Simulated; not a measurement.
# Cl6F2Mn2, r2SCAN: a self-consistent calculation at fixed positions

Program: an electronic-structure code (development build), plane waves with its own PAW datasets. The cell is a known structure type with other elements put in, at an estimated volume. It was generated, and needn't be a real material.

## Input

Lengths are in Å, energies in eV and positions fractional. Keys for the starting density, mixing and convergence are left out.

```yaml
crystal:
  lattice:
    - [3.22152807, 5.57984652, 0.0]
    - [-3.22152807, 5.57984652, 0.0]
    - [0.0, 0.0, 5.36906445]
  atoms:
    - { symbol: Cl, position: [0.159, 0.159, 0.25] }
    - { symbol: Cl, position: [0.841, 0.318, 0.75] }
    - { symbol: Cl, position: [0.682, 0.159, 0.25] }
    - { symbol: Cl, position: [0.841, 0.841, 0.75] }
    - { symbol: Cl, position: [0.159, 0.682, 0.25] }
    - { symbol: Cl, position: [0.318, 0.841, 0.75] }
    - { symbol: F, position: [0.3333, 0.3334, 0.75] }
    - { symbol: F, position: [0.6666, 0.6667, 0.25] }
    - { symbol: Mn, position: [0.0, 0.0, 0.0] }
    - { symbol: Mn, position: [0.0, 0.0, 0.5] }
kpoints:
  mp_grid: { grid: [3, 3, 4], shift: [0.0, 0.0, 0.0] }
magnetization:
  spin_polarized: false
scf:
  occupations: { method: tetrahedron }
  lower_state_search: "off"
hamiltonian:
  pseudopotentials: { kind: paw }
  xc: r2scan
basis:
  ecutwfc: 500
```

## Result

- Free energy: -15928.8712 eV per cell, -1592.8871 eV per atom (its zero depends on the PAW datasets)
- Valence electrons: 86
- k-points at the start of the run: 12
- Spin: not polarised

Electrons near each atom are the smooth valence density's integral over a sphere (radii in Å: Cl 1.28, F 0.96, Mn 1.40). The spheres may overlap, only waves up to 11 Å⁻¹ are summed, and the values aren't ionic charges.

| Atom | Electrons |
|---|---|
| Cl 1 | 6.23 |
| Cl 2 | 6.23 |
| Cl 3 | 6.23 |
| Cl 4 | 6.23 |
| Cl 5 | 6.23 |
| Cl 6 | 6.23 |
| F 7 | 6.52 |
| F 8 | 6.52 |
| Mn 9 | 15.24 |
| Mn 10 | 15.24 |

Long-wave Fourier components of the smooth valence density, as its integral over the cell times exp(-iG·r), in electrons:

| h k l | d, Å | Re | Im |
|---|---|---|---|
| 1 0 0 | 5.580 | 27.1 | 0.00 |
| 0 1 0 | 5.580 | 27.1 | 0.00 |
| 1 1 0 | 5.580 | 27.1 | 0.00 |
| 1 0 1 | 3.869 | 3.84 | 0.00 |
| 1 0 -1 | 3.869 | -3.84 | 0.00 |
| 0 1 1 | 3.869 | 3.84 | 0.00 |
| 0 1 -1 | 3.869 | -3.84 | 0.00 |
| 1 1 1 | 3.869 | -3.84 | 0.00 |
| 1 1 -1 | 3.869 | 3.84 | 0.00 |
| 1 -1 0 | 3.221 | 25.5 | 0.01 |
| 2 1 0 | 3.221 | 25.5 | 0.00 |
| 1 2 0 | 3.221 | 25.5 | 0.00 |
| 2 0 0 | 2.790 | 5.38 | 0.00 |
| 0 2 0 | 2.790 | 5.38 | 0.00 |

This state isn't known to be the ground state.
